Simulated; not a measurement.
# Ti2Pr2Cd2Te6, PBE: a self-consistent calculation at fixed positions

Program: an electronic-structure code (development build), plane waves with its own PAW datasets. The cell is a known structure type with other elements put in, then strained and with its atoms displaced. It was generated, and needn't be a real material.

## Input

Lengths are in Å, energies in eV and positions fractional. Keys for the starting density, mixing and convergence are left out.

```yaml
crystal:
  lattice:
    - [4.402168, -0.013752, 0.020749]
    - [2.226184, -8.046602, 0.029102]
    - [-0.054302, 0.026854, -11.533132]
  atoms:
    - { symbol: Ti, position: [0.248084, 0.501526, 0.751682] }
    - { symbol: Ti, position: [0.732949, 0.502079, 0.24613] }
    - { symbol: Pr, position: [0.004715, 0.993354, 0.500175] }
    - { symbol: Pr, position: [0.006059, 0.994479, 0.004297] }
    - { symbol: Cd, position: [0.46896, 0.083529, 0.244204] }
    - { symbol: Cd, position: [0.527173, 0.920613, 0.748317] }
    - { symbol: Te, position: [0.072917, 0.871609, 0.252409] }
    - { symbol: Te, position: [0.940505, 0.130833, 0.745483] }
    - { symbol: Te, position: [0.37874, 0.250103, 0.442739] }
    - { symbol: Te, position: [0.616749, 0.756169, 0.940754] }
    - { symbol: Te, position: [0.625314, 0.750793, 0.547524] }
    - { symbol: Te, position: [0.367149, 0.262836, 0.051141] }
kpoints:
  mp_grid: { grid: [4, 3, 2], shift: [0.0, 0.5, 0.5] }
magnetization:
  spin_polarized: false
scf:
  occupations: { method: fermi_dirac }
  lower_state_search: "off"
hamiltonian:
  pseudopotentials: { kind: paw }
  xc: pbe
basis:
  ecutwfc: 420
```

## Result

- Free energy: -77256.6394 eV per cell, -6438.0533 eV per atom (its zero depends on the PAW datasets)
- Energy extrapolated to zero smearing: -77255.8008 eV per cell
- Valence electrons: 186
- k-points at the start of the run: 12
- Spin: not polarised

Electrons near each atom are the smooth valence density's integral over a sphere (radii in Å: Ti 1.40, Pr 1.40, Cd 1.40, Te 1.40). The spheres may overlap, only waves up to 11 Å⁻¹ are summed, and the values aren't ionic charges.

| Atom | Electrons |
|---|---|
| Ti 1 | 10.29 |
| Ti 2 | 10.29 |
| Pr 3 | 10.51 |
| Pr 4 | 10.49 |
| Cd 5 | 18.92 |
| Cd 6 | 18.94 |
| Te 7 | 14.23 |
| Te 8 | 14.21 |
| Te 9 | 14.18 |
| Te 10 | 14.23 |
| Te 11 | 14.21 |
| Te 12 | 14.16 |

Long-wave Fourier components of the smooth valence density, as its integral over the cell times exp(-iG·r), in electrons:

| h k l | d, Å | Re | Im |
|---|---|---|---|
| 0 0 1 | 11.533 | 0.04 | -0.46 |
| 0 1 0 | 8.040 | 52.9 | 0.55 |
| 0 1 -1 | 6.609 | 14.9 | -1.23 |
| 0 1 1 | 6.581 | -16.9 | -0.46 |
| 0 0 2 | 5.766 | -20.1 | -0.47 |
| 0 1 -2 | 4.696 | -8.54 | 2.04 |
| 0 1 2 | 4.676 | -12.3 | 0.15 |
| 1 1 0 | 4.253 | -24.6 | -0.56 |
| 1 0 0 | 4.239 | -28.3 | -2.56 |
| 0 2 0 | 4.020 | 1.62 | 3.33 |
| 1 1 -1 | 4.003 | -13.6 | 1.84 |
| 1 0 -1 | 3.989 | 8.09 | -2.44 |
| 1 1 1 | 3.977 | 12.5 | -1.27 |
| 1 0 1 | 3.969 | -9.31 | -0.38 |

This state isn't known to be the ground state.
